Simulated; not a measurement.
# Hg2Ag2Ca, r2SCAN: a self-consistent calculation at fixed positions

Program: an electronic-structure code (development build), plane waves with its own PAW datasets. The cell is a known structure type with other elements put in, at an estimated volume. It was generated, and needn't be a real material.

## Input

Lengths are in Å, energies in eV and positions fractional. Keys for the starting density, mixing and convergence are left out.

```yaml
crystal:
  lattice:
    - [0.0, 4.702743, 0.0]
    - [4.702743, 0.0, 0.0]
    - [2.351372, 2.351372, -5.488245]
  atoms:
    - { symbol: Hg, position: [0.38, 0.38, 0.24] }
    - { symbol: Hg, position: [0.62, 0.62, 0.76] }
    - { symbol: Ag, position: [0.75, 0.25, 0.5] }
    - { symbol: Ag, position: [0.25, 0.75, 0.5] }
    - { symbol: Ca, position: [0.0, 0.0, 0.0] }
kpoints:
  mp_grid: { grid: [4, 4, 4], shift: [0.0, 0.0, 0.5] }
magnetization:
  spin_polarized: false
scf:
  occupations: { method: fermi_dirac }
  lower_state_search: "off"
hamiltonian:
  pseudopotentials: { kind: paw }
  xc: r2scan
basis:
  ecutwfc: 500
```

## Result

- Free energy: -44686.0007 eV per cell, -8937.2001 eV per atom (its zero depends on the PAW datasets)
- Energy extrapolated to zero smearing: -44685.9598 eV per cell
- Valence electrons: 88
- k-points at the start of the run: 11
- Spin: not polarised

Electrons near each atom are the smooth valence density's integral over a sphere (radii in Å: Hg 1.40, Ag 1.40, Ca 1.40). The spheres may overlap, only waves up to 11 Å⁻¹ are summed, and the values aren't ionic charges.

| Atom | Electrons |
|---|---|
| Hg 1 | 18.74 |
| Hg 2 | 18.74 |
| Ag 3 | 18.10 |
| Ag 4 | 18.10 |
| Ca 5 | 8.23 |

Long-wave Fourier components of the smooth valence density, as its integral over the cell times exp(-iG·r), in electrons:

| h k l | d, Å | Re | Im |
|---|---|---|---|
| 0 0 1 | 5.488 | -23.3 | 0.00 |
| 0 1 0 | 4.323 | -15.9 | 0.00 |
| 0 1 1 | 4.323 | -15.9 | 0.00 |
| 1 0 0 | 4.323 | -15.9 | 0.00 |
| 1 0 1 | 4.323 | -15.9 | 0.00 |
| 1 1 1 | 3.325 | 5.91 | 0.00 |
| 1 -1 0 | 3.325 | 5.91 | 0.00 |
| 0 1 2 | 2.888 | 20.7 | 0.00 |
| 1 0 -1 | 2.888 | 20.7 | 0.00 |
| 0 1 -1 | 2.888 | 20.7 | 0.00 |
| 1 0 2 | 2.888 | 20.7 | 0.00 |
| 1 -1 -1 | 2.844 | 31.0 | 0.00 |
| 1 1 0 | 2.844 | 31.0 | 0.00 |
| 1 1 2 | 2.844 | 31.0 | 0.00 |

This state isn't known to be the ground state.
